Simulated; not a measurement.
# Dy2Ti2S2O5, a composed functional: a self-consistent calculation at fixed positions

Program: an electronic-structure code (development build), plane waves with its own PAW datasets. The cell is a known structure type with other elements put in, then strained and with its atoms displaced. It was generated, and needn't be a real material.

## Input

Lengths are in Å, energies in eV and positions fractional. Keys for the starting density, mixing and convergence are left out.

```yaml
crystal:
  lattice:
    - [-0.003694, 3.671552, 0.013667]
    - [3.681285, -0.003694, 0.008708]
    - [1.812613, 1.792838, -11.055123]
  atoms:
    - { symbol: Dy, position: [0.158066, 0.149317, 0.660628] }
    - { symbol: Dy, position: [0.834684, 0.843585, 0.331632] }
    - { symbol: Ti, position: [0.594094, 0.571046, 0.843918] }
    - { symbol: Ti, position: [0.422307, 0.41212, 0.161098] }
    - { symbol: S, position: [0.711326, 0.725027, 0.590366] }
    - { symbol: S, position: [0.280987, 0.299355, 0.408097] }
    - { symbol: O, position: [0.518296, 0.494912, 0.999888] }
    - { symbol: O, position: [0.097636, 0.594981, 0.816872] }
    - { symbol: O, position: [0.600842, 0.10291, 0.806123] }
    - { symbol: O, position: [0.903274, 0.416311, 0.194217] }
    - { symbol: O, position: [0.399671, 0.90137, 0.19521] }
kpoints:
  mp_grid: { grid: [5, 5, 2], shift: [0.5, 0.0, 0.5] }
magnetization:
  spin_polarized: false
scf:
  occupations: { method: fermi_dirac }
  lower_state_search: "off"
hamiltonian:
  pseudopotentials: { kind: paw }
  xc: { exchange: slater, correlation: lyp }
basis:
  ecutwfc: 420
```

## Result

- Free energy: -29928.2255 eV per cell, -2720.7478 eV per atom (its zero depends on the PAW datasets)
- Energy extrapolated to zero smearing: -29927.4849 eV per cell
- Valence electrons: 106
- k-points at the start of the run: 25
- Spin: not polarised

Electrons near each atom are the smooth valence density's integral over a sphere (radii in Å: Dy 1.40, Ti 1.40, S 1.32, O 0.95). The spheres may overlap, only waves up to 11 Å⁻¹ are summed, and the values aren't ionic charges.

| Atom | Electrons |
|---|---|
| Dy 1 | 18.02 |
| Dy 2 | 18.07 |
| Ti 3 | 12.90 |
| Ti 4 | 12.69 |
| S 5 | 5.44 |
| S 6 | 5.44 |
| O 7 | 5.76 |
| O 8 | 5.74 |
| O 9 | 5.74 |
| O 10 | 5.76 |
| O 11 | 5.76 |

Long-wave Fourier components of the smooth valence density, as its integral over the cell times exp(-iG·r), in electrons:

| h k l | d, Å | Re | Im |
|---|---|---|---|
| 0 0 1 | 11.066 | -2.33 | -0.87 |
| 0 0 2 | 5.533 | -31.2 | 0.20 |
| 0 0 3 | 3.689 | 0.74 | 3.96 |
| 0 1 0 | 3.634 | -4.92 | -0.24 |
| 0 1 1 | 3.629 | -9.70 | 0.43 |
| 1 0 0 | 3.626 | -5.25 | 1.60 |
| 1 0 1 | 3.618 | -8.73 | 1.84 |
| 0 1 -1 | 3.300 | -29.2 | -0.51 |
| 1 0 -1 | 3.297 | -27.1 | 0.62 |
| 0 1 2 | 3.288 | -27.6 | -2.59 |
| 1 0 2 | 3.277 | -27.7 | -0.96 |
| 0 1 -2 | 2.837 | 12.6 | 1.27 |
| 1 0 -2 | 2.836 | 14.5 | -0.64 |
| 0 1 3 | 2.824 | 16.4 | 0.67 |

This state isn't known to be the ground state.
